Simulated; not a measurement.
# PdF6Pt, PBE +U with spin-orbit coupling: a self-consistent calculation at fixed positions

Program: an electronic-structure code (development build), plane waves with its own PAW datasets. The cell is a known structure type with other elements put in, then strained and with its atoms displaced. It was generated, and needn't be a real material.

## Input

Lengths are in Å, energies in eV and positions fractional. Keys for the starting density, mixing and convergence are left out.

```yaml
crystal:
  lattice:
    - [5.129711, 0.118844, 0.193836]
    - [-2.461933, 4.296058, -0.278799]
    - [-2.35126, 1.198148, 4.619979]
  atoms:
    - { symbol: Pd, position: [0.49554, 0.490254, 0.496749], spin: 1, spin_axis: [-0.44192, 0.22519, 0.86833] }
    - { symbol: F, position: [0.229219, 0.092407, 0.748818] }
    - { symbol: F, position: [0.891895, 0.371124, 0.76151] }
    - { symbol: F, position: [0.621299, 0.75294, 0.764412] }
    - { symbol: F, position: [0.752775, 0.889253, 0.25253] }
    - { symbol: F, position: [0.128007, 0.639039, 0.261823] }
    - { symbol: F, position: [0.358704, 0.21617, 0.256395] }
    - { symbol: Pt, position: [0.973629, 0.0038, 0.981026] }
kpoints:
  mp_grid: { grid: [4, 4, 4], shift: [0.5, 0.0, 0.0] }
magnetization:
  noncollinear: true
  spin_orbit: true
scf:
  occupations: { method: fermi_dirac, width: 0.0659 }
hamiltonian:
  pseudopotentials: { kind: paw_fr }
  xc: pbe
  hubbard:
    projectors: all-electron-ortho-atomic
    sites: [{ species: Pd, l: d, u_eff: 1.97 }]
basis:
  ecutwfc: 420
```

## Result

- Free energy: -24374.6299 eV per cell, -3046.8287 eV per atom (its zero depends on the PAW datasets)
- Energy extrapolated to zero smearing: -24374.6288 eV per cell
- Valence electrons: 78
- k-points at the start of the run: 64
- Spin: spinor wavefunctions
- Total spin moment of the cell: about (-0.1, 1.9, -0.2) μB

Electrons near each atom are the smooth valence density's integral over a sphere (radii in Å: Pd 1.40, F 0.96, Pt 1.40). The spheres may overlap, only waves up to 11 Å⁻¹ are summed, and the values aren't ionic charges. The spin moments are the program's own, under a smooth weight round each atom that overlaps its neighbours', so an atom can show some of a neighbour's spin and they needn't add up to the total.

| Atom | Electrons | Spin moment (x, y, z), μB |
|---|---|---|
| Pd 1 | 17.38 | -0.14, 1.23, -0.11 |
| F 2 | 6.71 | 0.00, 0.12, -0.01 |
| F 3 | 6.72 | 0.00, 0.12, -0.01 |
| F 4 | 6.83 | -0.01, 0.13, -0.01 |
| F 5 | 6.72 | 0.00, 0.13, -0.01 |
| F 6 | 6.66 | -0.01, 0.12, -0.01 |
| F 7 | 6.77 | -0.01, 0.16, -0.01 |
| Pt 8 | 17.53 | 0.04, 0.15, -0.01 |

Eigenvalues of the Hubbard occupation matrices (spin and orbital together):

- Pd 1 4d: 0.27 0.29 0.91 0.95 0.98 0.98 0.99 0.99 0.99 0.99

Long-wave Fourier components of the smooth valence density, as the integral over the cell of the density times exp(-iG·r), in electrons:

| h k l | d, Å | Re | Im |
|---|---|---|---|
| 0 0 1 | 4.754 | -0.50 | 1.28 |
| 1 0 0 | 4.330 | 0.88 | 0.72 |
| 0 1 0 | 4.254 | 2.48 | -0.18 |
| 1 -1 -1 | 4.008 | 0.62 | 1.93 |
| 1 -1 0 | 3.879 | 29.5 | 2.02 |
| 1 0 -1 | 3.769 | 30.3 | 1.15 |
| 0 1 1 | 3.575 | 28.8 | 1.28 |
| 0 1 -1 | 2.878 | 17.3 | -0.04 |
| 1 0 1 | 2.831 | 16.1 | 4.89 |
| 1 -1 -2 | 2.612 | 16.8 | -0.71 |
| 1 1 0 | 2.576 | 6.08 | 0.29 |
| 2 -1 -1 | 2.557 | 5.46 | 1.50 |
| 1 -1 1 | 2.507 | -2.28 | 3.64 |
| 1 -2 -1 | 2.465 | 3.17 | -0.42 |

This state isn't known to be the ground state.
